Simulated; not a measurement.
# Zn2Al4O8, PBE: a self-consistent calculation at fixed positions

Program: an electronic-structure code (development build), plane waves with its own PAW datasets. The cell is disordered. It was generated, and needn't be a real material.

## Input

Lengths are in Å, energies in eV and positions fractional. Keys for the starting density, mixing and convergence are left out.

```yaml
crystal:
  lattice:
    - [4.869952, -0.93541, 0.351189]
    - [1.247378, 5.157582, 0.183158]
    - [0.213312, -0.178667, 5.753451]
  atoms:
    - { symbol: Zn, position: [0.999561, 0.138425, 0.13027] }
    - { symbol: Zn, position: [0.459485, 0.558848, 0.723179] }
    - { symbol: Al, position: [0.65806, 0.872405, 0.398539] }
    - { symbol: Al, position: [0.445702, 0.047838, 0.84857] }
    - { symbol: Al, position: [0.168568, 0.733995, 0.381083] }
    - { symbol: Al, position: [0.957649, 0.066574, 0.688275] }
    - { symbol: O, position: [0.715284, 0.41761, 0.330863] }
    - { symbol: O, position: [0.437636, 0.202368, 0.207363] }
    - { symbol: O, position: [0.797407, 0.462995, 0.955253] }
    - { symbol: O, position: [0.501697, 0.646647, 0.096975] }
    - { symbol: O, position: [0.906813, 0.486636, 0.640063] }
    - { symbol: O, position: [0.804736, 0.807983, 0.975086] }
    - { symbol: O, position: [0.165481, 0.320175, 0.426176] }
    - { symbol: O, position: [0.169098, 0.753659, 0.995189] }
kpoints:
  mp_grid: { grid: [4, 4, 3], shift: [0.0, 0.0, 0.0] }
magnetization:
  spin_polarized: false
scf:
  occupations: { method: fermi_dirac }
  lower_state_search: "off"
hamiltonian:
  pseudopotentials: { kind: paw }
  xc: pbe
basis:
  ecutwfc: 420
```

## Result

- Free energy: -13304.0476 eV per cell, -950.2891 eV per atom (its zero depends on the PAW datasets)
- Energy extrapolated to zero smearing: -13303.9606 eV per cell
- Valence electrons: 84
- k-points at the start of the run: 26
- Spin: not polarised

Electrons near each atom are the smooth valence density's integral over a sphere (radii in Å: Zn 1.40, Al 1.40, O 0.95). The spheres may overlap, only waves up to 11 Å⁻¹ are summed, and the values aren't ionic charges.

| Atom | Electrons |
|---|---|
| Zn 1 | 11.38 |
| Zn 2 | 11.20 |
| Al 3 | 2.11 |
| Al 4 | 2.12 |
| Al 5 | 2.16 |
| Al 6 | 2.18 |
| O 7 | 5.38 |
| O 8 | 5.44 |
| O 9 | 5.40 |
| O 10 | 5.49 |
| O 11 | 5.46 |
| O 12 | 5.49 |
| O 13 | 5.46 |
| O 14 | 5.51 |

Long-wave Fourier components of the smooth valence density, as the integral over the cell of the density times exp(-iG·r), in electrons:

| h k l | d, Å | Re | Im |
|---|---|---|---|
| 0 0 1 | 5.723 | 13.9 | -5.35 |
| 0 1 0 | 5.303 | -16.1 | -2.24 |
| 1 0 0 | 4.934 | 1.93 | 4.31 |
| 1 0 1 | 3.963 | 1.91 | -0.74 |
| 0 1 1 | 3.904 | -6.01 | -2.70 |
| 0 1 -1 | 3.875 | 21.2 | 20.5 |
| 1 1 0 | 3.703 | 9.83 | -14.2 |
| 1 0 -1 | 3.546 | 4.23 | 8.60 |
| 1 -1 0 | 3.528 | 11.3 | 2.38 |
| 1 1 1 | 3.244 | 6.08 | -0.46 |
| 1 -1 1 | 3.109 | 2.31 | -2.82 |
| 1 1 -1 | 2.990 | 10.7 | -3.71 |
| 1 -1 -1 | 2.907 | 5.46 | 1.20 |
| 0 0 2 | 2.862 | 0.77 | -9.68 |

This state isn't known to be the ground state.
